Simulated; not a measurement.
# HgCu2I4, BLYP: a self-consistent calculation at fixed positions

Program: an electronic-structure code (development build), plane waves with its own PAW datasets. The cell is a known structure type with other elements put in, then strained and with its atoms displaced. It was generated, and needn't be a real material.

## Input

Lengths are in Å, energies in eV and positions fractional. Keys for the starting density, mixing and convergence are left out.

```yaml
crystal:
  lattice:
    - [6.082613, -0.094212, 0.078084]
    - [-0.094212, 6.333829, -0.073599]
    - [0.078084, -0.073599, 6.044567]
  atoms:
    - { symbol: Hg, position: [0.999244, 0.001345, 0.977326] }
    - { symbol: Cu, position: [0.011758, 0.504805, 0.493098] }
    - { symbol: Cu, position: [0.517667, 0.996082, 0.516085] }
    - { symbol: I, position: [0.265473, 0.257678, 0.242886] }
    - { symbol: I, position: [0.298241, 0.745746, 0.771289] }
    - { symbol: I, position: [0.737291, 0.751549, 0.246719] }
    - { symbol: I, position: [0.743659, 0.272192, 0.760744] }
kpoints:
  mp_grid: { grid: [3, 3, 3], shift: [0.5, 0.5, 0.5] }
magnetization:
  spin_polarized: false
scf:
  occupations: { method: fermi_dirac, width: 0.0157 }
  lower_state_search: "off"
hamiltonian:
  pseudopotentials: { kind: paw }
  xc: blyp
basis:
  ecutwfc: 420
```

## Result

- Free energy: -57233.3346 eV per cell, -8176.1907 eV per atom (its zero depends on the PAW datasets)
- Energy extrapolated to zero smearing: -57233.3346 eV per cell
- Valence electrons: 126
- k-points at the start of the run: 14
- Spin: not polarised

Electrons near each atom are the smooth valence density's integral over a sphere (radii in Å: Hg 1.40, Cu 1.40, I 1.40). The spheres may overlap, only waves up to 11 Å⁻¹ are summed, and the values aren't ionic charges.

| Atom | Electrons |
|---|---|
| Hg 1 | 18.65 |
| Cu 2 | 18.26 |
| Cu 3 | 18.40 |
| I 4 | 15.12 |
| I 5 | 15.15 |
| I 6 | 15.14 |
| I 7 | 15.14 |

Long-wave Fourier components of the smooth valence density, as the integral over the cell of the density times exp(-iG·r), in electrons:

| h k l | d, Å | Re | Im |
|---|---|---|---|
| 0 1 0 | 6.330 | 14.7 | 0.95 |
| 1 0 0 | 6.079 | 10.0 | 1.39 |
| 0 0 1 | 6.042 | -13.9 | 3.30 |
| 1 -1 0 | 4.452 | -16.4 | 5.64 |
| 0 1 -1 | 4.422 | 15.4 | -3.48 |
| 1 0 1 | 4.340 | 13.8 | -3.81 |
| 0 1 1 | 4.321 | 15.2 | 2.50 |
| 1 1 0 | 4.321 | -17.6 | -0.76 |
| 1 0 -1 | 4.232 | 15.3 | 0.59 |
| 1 -1 1 | 3.645 | 42.5 | -47.0 |
| 1 -1 -1 | 3.526 | 44.7 | 41.5 |
| 1 1 1 | 3.518 | 51.2 | 42.6 |
| 1 1 -1 | 3.511 | 41.2 | -49.4 |
| 0 2 0 | 3.165 | 0.99 | 3.24 |

This state isn't known to be the ground state.
